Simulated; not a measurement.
# Sr2F4, a composed functional: a self-consistent calculation at fixed positions

Program: an electronic-structure code (development build), plane waves with its own PAW datasets. The cell is strained, with displaced atoms. It was generated, and needn't be a real material. It carries a charge of +1 e.

## Input

Lengths are in Å, energies in eV and positions fractional. Keys for the starting density, mixing and convergence are left out.

```yaml
crystal:
  lattice:
    - [-2.825682, 5.58753, 2.797031]
    - [2.836826, 0.006757, 2.794661]
    - [2.82718, 2.786312, 0.016404]
  atoms:
    - { symbol: Sr, position: [0.980923, 0.995337, 0.020079] }
    - { symbol: Sr, position: [0.497735, 0.490086, 0.993387] }
    - { symbol: F, position: [0.122031, 0.386294, 0.229206] }
    - { symbol: F, position: [0.622082, 0.879461, 0.255279] }
    - { symbol: F, position: [0.371544, 0.137339, 0.727175] }
    - { symbol: F, position: [0.885662, 0.619408, 0.756075] }
kpoints:
  mp_grid: { grid: [3, 5, 6], shift: [0.5, 0.0, 0.5] }
magnetization:
  spin_polarized: false
scf:
  occupations: { method: fermi_dirac }
  lower_state_search: "off"
hamiltonian:
  pseudopotentials: { kind: paw }
  xc: { exchange: { b88: 0.61, rpbe: 0.39 }, correlation: pbe }
total_charge: 1
basis:
  ecutwfc: 420
```

## Result

- Free energy: -10365.7667 eV per cell, -1727.6278 eV per atom (its zero depends on the PAW datasets)
- Energy extrapolated to zero smearing: -10365.6297 eV per cell
- Valence electrons: 47
- k-points at the start of the run: 45
- Spin: not polarised

Electrons near each atom are the smooth valence density's integral over a sphere (radii in Å: Sr 1.40, F 0.96). The spheres may overlap, only waves up to 11 Å⁻¹ are summed, and the values aren't ionic charges.

| Atom | Electrons |
|---|---|
| Sr 1 | 8.13 |
| Sr 2 | 8.10 |
| F 3 | 6.62 |
| F 4 | 6.68 |
| F 5 | 6.63 |
| F 6 | 6.66 |

Long-wave Fourier components of the smooth valence density, as the integral over the cell of the density times exp(-iG·r), in electrons:

| h k l | d, Å | Re | Im |
|---|---|---|---|
| 1 0 0 | 6.475 | 0.36 | 0.42 |
| 0 1 1 | 3.409 | -0.78 | -1.34 |
| 0 1 0 | 3.365 | -0.62 | -0.40 |
| 1 0 1 | 3.358 | 1.82 | 0.22 |
| 1 1 1 | 3.246 | 10.2 | 0.73 |
| 2 0 0 | 3.237 | 11.1 | 1.31 |
| 1 -1 0 | 3.235 | 9.46 | 0.25 |
| 0 0 1 | 3.220 | 10.1 | -0.44 |
| 1 -1 -1 | 2.829 | -12.6 | 0.92 |
| 2 0 1 | 2.788 | -12.3 | -0.18 |
| 1 1 0 | 2.787 | -12.5 | 1.76 |
| 2 -1 0 | 2.578 | -1.30 | 0.06 |
| 2 1 1 | 2.569 | -1.33 | -0.41 |
| 1 0 -1 | 2.566 | 0.79 | 0.73 |

This state isn't known to be the ground state.
